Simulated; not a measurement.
# Zn8Na8O12F, r2SCAN: a self-consistent calculation at fixed positions

Program: an electronic-structure code (development build), plane waves with its own PAW datasets. The cell is a crystal's, with a point defect. It was generated, and needn't be a real material. It carries a charge of +1 e.

## Input

Lengths are in Å, energies in eV and positions fractional. Keys for the starting density, mixing and convergence are left out.

```yaml
crystal:
  lattice:
    - [8.999371, -0.011306, 5.412883]
    - [-0.012806, 5.973257, 0.008985]
    - [-2.610449, 0.013738, 5.177916]
  atoms:
    - { symbol: Zn, position: [0.166123, 0.125139, 0.899857] }
    - { symbol: Zn, position: [0.673116, 0.121394, 0.430152] }
    - { symbol: Zn, position: [0.327746, 0.624592, 0.094213] }
    - { symbol: Zn, position: [0.834914, 0.624236, 0.585647] }
    - { symbol: Zn, position: [0.340586, 0.885836, 0.597019] }
    - { symbol: Zn, position: [0.834271, 0.880791, 0.089956] }
    - { symbol: Zn, position: [0.15835, 0.386218, 0.405334] }
    - { symbol: Zn, position: [0.668024, 0.383549, 0.911688] }
    - { symbol: Na, position: [0.081345, 0.846181, 0.337813] }
    - { symbol: Na, position: [0.578939, 0.851696, 0.834354] }
    - { symbol: Na, position: [0.424774, 0.341402, 0.671324] }
    - { symbol: Na, position: [0.919597, 0.359642, 0.173539] }
    - { symbol: Na, position: [0.420661, 0.157088, 0.149867] }
    - { symbol: Na, position: [0.918256, 0.15885, 0.667597] }
    - { symbol: Na, position: [0.075165, 0.650484, 0.836377] }
    - { symbol: Na, position: [0.577626, 0.650143, 0.323465] }
    - { symbol: O, position: [0.191191, 0.422327, 0.0546] }
    - { symbol: O, position: [0.681934, 0.433949, 0.566725] }
    - { symbol: O, position: [0.315192, 0.922943, 0.938402] }
    - { symbol: O, position: [0.815209, 0.915505, 0.423757] }
    - { symbol: O, position: [0.316715, 0.571485, 0.446276] }
    - { symbol: O, position: [0.810767, 0.582213, 0.951912] }
    - { symbol: O, position: [0.188744, 0.075599, 0.550672] }
    - { symbol: O, position: [0.686676, 0.06996, 0.05395] }
    - { symbol: O, position: [0.005807, 0.00373, 0.005099] }
    - { symbol: O, position: [0.497824, 0.000272, 0.502362] }
    - { symbol: O, position: [0.005596, 0.496316, 0.4961] }
    - { symbol: O, position: [0.49044, 0.506251, 0.99969] }
    - { symbol: F, position: [0.385994, 0.72863, 0.813322] }
kpoints:
  mp_grid: { grid: [2, 3, 3], shift: [0.5, 0.0, 0.5] }
magnetization:
  spin_polarized: false
scf:
  occupations: { method: fermi_dirac, width: 0.0106 }
  lower_state_search: "off"
hamiltonian:
  pseudopotentials: { kind: paw }
  xc: r2scan
total_charge: 1
basis:
  ecutwfc: 500
```

## Result

- Free energy: -46157.2534 eV per cell, -1591.6294 eV per atom (its zero depends on the PAW datasets)
- Energy extrapolated to zero smearing: -46157.2534 eV per cell
- Valence electrons: 246
- k-points at the start of the run: 9
- Spin: not polarised

Electrons near each atom are the smooth valence density's integral over a sphere (radii in Å: Zn 1.40, Na 1.40, O 0.95, F 0.96). The spheres may overlap, only waves up to 11 Å⁻¹ are summed, and the values aren't ionic charges.

| Atom | Electrons |
|---|---|
| Zn 1 | 11.78 |
| Zn 2 | 11.59 |
| Zn 3 | 12.44 |
| Zn 4 | 11.64 |
| Zn 5 | 12.96 |
| Zn 6 | 11.91 |
| Zn 7 | 12.00 |
| Zn 8 | 11.68 |
| Na 9 | 8.44 |
| Na 10 | 8.50 |
| Na 11 | 8.44 |
| Na 12 | 8.42 |
| Na 13 | 8.40 |
| Na 14 | 8.35 |
| Na 15 | 8.39 |
| Na 16 | 8.39 |
| O 17 | 5.69 |
| O 18 | 5.67 |
| O 19 | 5.71 |
| O 20 | 5.70 |
| O 21 | 5.65 |
| O 22 | 5.68 |
| O 23 | 5.66 |
| O 24 | 5.65 |
| O 25 | 5.69 |
| O 26 | 5.73 |
| O 27 | 5.75 |
| O 28 | 5.69 |
| F 29 | 6.96 |

Long-wave Fourier components of the smooth valence density, as the integral over the cell of the density times exp(-iG·r), in electrons:

| h k l | d, Å | Re | Im |
|---|---|---|---|
| 1 0 0 | 10.473 | -4.82 | -4.35 |
| 0 1 0 | 5.973 | -1.96 | 7.08 |
| 0 0 1 | 5.783 | 2.84 | 6.76 |
| 2 0 0 | 5.236 | -13.9 | 6.92 |
| 1 0 1 | 5.230 | 1.02 | -9.56 |
| 1 -1 0 | 5.194 | -3.91 | 5.62 |
| 1 1 0 | 5.183 | 2.46 | -4.07 |
| 1 0 -1 | 4.910 | -6.88 | 4.79 |
| 0 1 1 | 4.165 | -3.57 | 4.71 |
| 0 1 -1 | 4.145 | 2.02 | 1.05 |
| 2 0 1 | 4.034 | -5.39 | 4.56 |
| 2 -1 0 | 3.942 | 23.7 | -0.29 |
| 1 1 1 | 3.941 | 43.9 | 2.70 |
| 2 1 0 | 3.933 | -25.3 | 0.89 |

This state isn't known to be the ground state.
